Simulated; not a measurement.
# Ge2Se2Zr2, r2SCAN: a self-consistent calculation at fixed positions

Program: an electronic-structure code (development build), plane waves with its own PAW datasets. The cell is a known structure type with other elements put in, then strained and with its atoms displaced. It was generated, and needn't be a real material.

## Input

Lengths are in Å, energies in eV and positions fractional. Keys for the starting density, mixing and convergence are left out.

```yaml
crystal:
  lattice:
    - [3.756057, -0.012444, 0.019866]
    - [-0.012444, 3.850476, 0.032171]
    - [0.045161, 0.073132, 8.683348]
  atoms:
    - { symbol: Ge, position: [0.997187, 0.006401, 0.003731] }
    - { symbol: Ge, position: [0.498914, 0.499892, 0.999442] }
    - { symbol: Se, position: [0.005157, 0.482638, 0.624035] }
    - { symbol: Se, position: [0.510013, 0.008386, 0.378914] }
    - { symbol: Zr, position: [0.995607, 0.49941, 0.264321] }
    - { symbol: Zr, position: [0.507436, 0.999312, 0.735536] }
kpoints:
  mp_grid: { grid: [5, 5, 2], shift: [0.5, 0.0, 0.5] }
magnetization:
  spin_polarized: false
scf:
  occupations: { method: fermi_dirac }
  lower_state_search: "off"
hamiltonian:
  pseudopotentials: { kind: paw }
  xc: r2scan
basis:
  ecutwfc: 500
```

## Result

- Free energy: -27958.9002 eV per cell, -4659.8167 eV per atom (its zero depends on the PAW datasets)
- Energy extrapolated to zero smearing: -27958.8904 eV per cell
- Valence electrons: 84
- k-points at the start of the run: 25
- Spin: not polarised

Electrons near each atom are the smooth valence density's integral over a sphere (radii in Å: Ge 1.40, Se 1.40, Zr 1.40). The spheres may overlap, only waves up to 11 Å⁻¹ are summed, and the values aren't ionic charges.

| Atom | Electrons |
|---|---|
| Ge 1 | 13.06 |
| Ge 2 | 13.06 |
| Se 3 | 15.14 |
| Se 4 | 15.14 |
| Zr 5 | 9.84 |
| Zr 6 | 9.84 |

Long-wave Fourier components of the smooth valence density, as its integral over the cell times exp(-iG·r), in electrons:

| h k l | d, Å | Re | Im |
|---|---|---|---|
| 0 0 1 | 8.682 | 2.82 | -0.06 |
| 0 0 2 | 4.341 | 7.68 | -0.49 |
| 0 1 0 | 3.850 | 0.05 | -2.48 |
| 1 0 0 | 3.756 | 0.02 | 1.05 |
| 0 1 1 | 3.542 | 0.21 | -2.18 |
| 0 1 -1 | 3.498 | -0.63 | 4.18 |
| 1 0 1 | 3.461 | 0.81 | 2.54 |
| 1 0 -1 | 3.434 | -0.52 | -2.98 |
| 0 1 2 | 2.905 | -0.24 | 18.5 |
| 0 0 3 | 2.894 | 36.0 | -0.96 |
| 0 1 -2 | 2.857 | 0.99 | -19.1 |
| 1 0 2 | 2.855 | -1.40 | -20.0 |
| 1 0 -2 | 2.826 | 0.58 | 19.3 |
| 1 -1 0 | 2.697 | -12.2 | 2.25 |

This state isn't known to be the ground state.
